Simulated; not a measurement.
# Bi4Pd2O8, r2SCAN: a self-consistent calculation at fixed positions

Program: an electronic-structure code (development build), plane waves with its own PAW datasets. The cell is strained, with displaced atoms. It was generated, and needn't be a real material.

## Input

Lengths are in Å, energies in eV and positions fractional. Keys for the starting density, mixing and convergence are left out.

```yaml
crystal:
  lattice:
    - [-0.008344, 0.018995, 5.996434]
    - [4.279407, -4.30644, 2.978269]
    - [4.316533, 4.335223, -2.990445]
  atoms:
    - { symbol: Bi, position: [0.244861, 0.886463, 0.482226] }
    - { symbol: Bi, position: [0.184065, 0.515436, 0.865438] }
    - { symbol: Bi, position: [0.664532, 0.134361, 0.508649] }
    - { symbol: Bi, position: [0.840034, 0.50624, 0.144294] }
    - { symbol: Pd, position: [0.175243, 0.987554, 0.992042] }
    - { symbol: Pd, position: [0.685, 0.999025, 0.939185] }
    - { symbol: O, position: [0.202073, 0.117166, 0.277349] }
    - { symbol: O, position: [0.363594, 0.6882, 0.125258] }
    - { symbol: O, position: [0.04926, 0.865394, 0.667739] }
    - { symbol: O, position: [0.96804, 0.288059, 0.883604] }
    - { symbol: O, position: [0.722074, 0.716939, 0.875542] }
    - { symbol: O, position: [0.856543, 0.900202, 0.330189] }
    - { symbol: O, position: [0.560493, 0.333384, 0.161119] }
    - { symbol: O, position: [0.440177, 0.097073, 0.685204] }
kpoints:
  mp_grid: { grid: [4, 3, 3], shift: [0.5, 0.5, 0.5] }
magnetization:
  spin_polarized: false
scf:
  occupations: { method: cold, width: 0.0839 }
  lower_state_search: "off"
hamiltonian:
  pseudopotentials: { kind: paw }
  xc: r2scan
total_charge: -1
basis:
  ecutwfc: 500
```

## Result

- Free energy: -68139.3906 eV per cell, -4867.0993 eV per atom (its zero depends on the PAW datasets)
- Energy extrapolated to zero smearing: -68139.3912 eV per cell
- Valence electrons: 145
- k-points at the start of the run: 18
- Spin: not polarised

Electrons near each atom are the smooth valence density's integral over a sphere (radii in Å: Bi 1.40, Pd 1.40, O 0.95). The spheres may overlap, only waves up to 11 Å⁻¹ are summed, and the values aren't ionic charges.

| Atom | Electrons |
|---|---|
| Bi 1 | 13.06 |
| Bi 2 | 12.77 |
| Bi 3 | 12.85 |
| Bi 4 | 12.68 |
| Pd 5 | 17.87 |
| Pd 6 | 18.27 |
| O 7 | 5.72 |
| O 8 | 5.72 |
| O 9 | 5.77 |
| O 10 | 5.68 |
| O 11 | 5.75 |
| O 12 | 5.79 |
| O 13 | 5.58 |
| O 14 | 5.91 |

Long-wave Fourier components of the smooth valence density, as its integral over the cell times exp(-iG·r), in electrons:

| h k l | d, Å | Re | Im |
|---|---|---|---|
| 0 0 1 | 6.121 | 28.6 | 4.03 |
| 0 1 0 | 6.081 | 34.5 | 2.75 |
| 1 0 0 | 4.945 | 6.81 | -2.24 |
| 1 0 -1 | 4.925 | 3.89 | 1.72 |
| 1 1 -1 | 4.915 | 5.40 | 0.09 |
| 1 1 0 | 4.911 | 4.50 | 3.52 |
| 0 1 -1 | 4.330 | -9.77 | -5.17 |
| 0 1 1 | 4.298 | -12.6 | 9.70 |
| 1 0 1 | 3.263 | 9.60 | 4.47 |
| 1 -1 0 | 3.254 | -13.1 | -10.8 |
| 1 1 -2 | 3.250 | 25.0 | 10.8 |
| 1 1 1 | 3.246 | -22.9 | -17.0 |
| 1 0 -2 | 3.245 | -2.42 | -11.0 |
| 1 -1 -1 | 3.241 | 19.8 | 18.5 |

This state isn't known to be the ground state.
